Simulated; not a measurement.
# O2La2F2, PBE: a self-consistent calculation at fixed positions

Program: an electronic-structure code (development build), plane waves with its own PAW datasets. The cell is a known structure type with other elements put in, at an estimated volume. It was generated, and needn't be a real material.

## Input

Lengths are in Å, energies in eV and positions fractional. Keys for the starting density, mixing and convergence are left out.

```yaml
crystal:
  lattice:
    - [2.029185, 3.514643, 0.0]
    - [-2.029185, 3.514643, 0.0]
    - [0.0, -2.343095, 6.722002]
  atoms:
    - { symbol: O, position: [0.1218, 0.1218, 0.3654] }
    - { symbol: O, position: [0.8782, 0.8782, 0.6346] }
    - { symbol: La, position: [0.2424, 0.2424, 0.7272] }
    - { symbol: La, position: [0.7576, 0.7576, 0.2728] }
    - { symbol: F, position: [0.3701, 0.3701, 0.1103] }
    - { symbol: F, position: [0.6299, 0.6299, 0.8897] }
kpoints:
  mp_grid: { grid: [5, 5, 3], shift: [0.5, 0.5, 0.0] }
magnetization:
  spin_polarized: false
scf:
  occupations: { method: fermi_dirac, width: 0.0141 }
  lower_state_search: "off"
hamiltonian:
  pseudopotentials: { kind: paw }
  xc: pbe
basis:
  ecutwfc: 420
```

## Result

- Free energy: -15264.3531 eV per cell, -2544.0588 eV per atom (its zero depends on the PAW datasets)
- Energy extrapolated to zero smearing: -15264.3531 eV per cell
- Valence electrons: 48
- k-points at the start of the run: 24
- Spin: not polarised

Electrons near each atom are the smooth valence density's integral over a sphere (radii in Å: O 0.95, La 1.40, F 0.96). The spheres may overlap, only waves up to 11 Å⁻¹ are summed, and the values aren't ionic charges.

| Atom | Electrons |
|---|---|
| O 1 | 5.68 |
| O 2 | 5.68 |
| La 3 | 8.22 |
| La 4 | 8.22 |
| F 5 | 6.72 |
| F 6 | 6.72 |

Long-wave Fourier components of the smooth valence density, as its integral over the cell times exp(-iG·r), in electrons:

| h k l | d, Å | Re | Im |
|---|---|---|---|
| 0 0 1 | 6.722 | 0.16 | 0.00 |
| 0 1 0 | 3.462 | -0.36 | 0.00 |
| 1 1 -1 | 3.462 | -0.36 | 0.00 |
| 1 0 0 | 3.462 | -0.36 | 0.00 |
| 0 0 2 | 3.361 | -8.36 | 0.00 |
| 0 1 -1 | 3.319 | -9.83 | 0.00 |
| 1 0 -1 | 3.319 | -9.83 | 0.00 |
| 1 1 0 | 3.319 | -9.83 | 0.00 |
| 0 1 1 | 2.883 | -12.2 | 0.00 |
| 1 0 1 | 2.883 | -12.2 | 0.00 |
| 1 1 -2 | 2.883 | -12.2 | 0.00 |
| 0 1 -2 | 2.650 | 1.11 | 0.00 |
| 1 0 -2 | 2.650 | 1.11 | 0.00 |
| 1 1 1 | 2.650 | 1.11 | 0.00 |

This state isn't known to be the ground state.
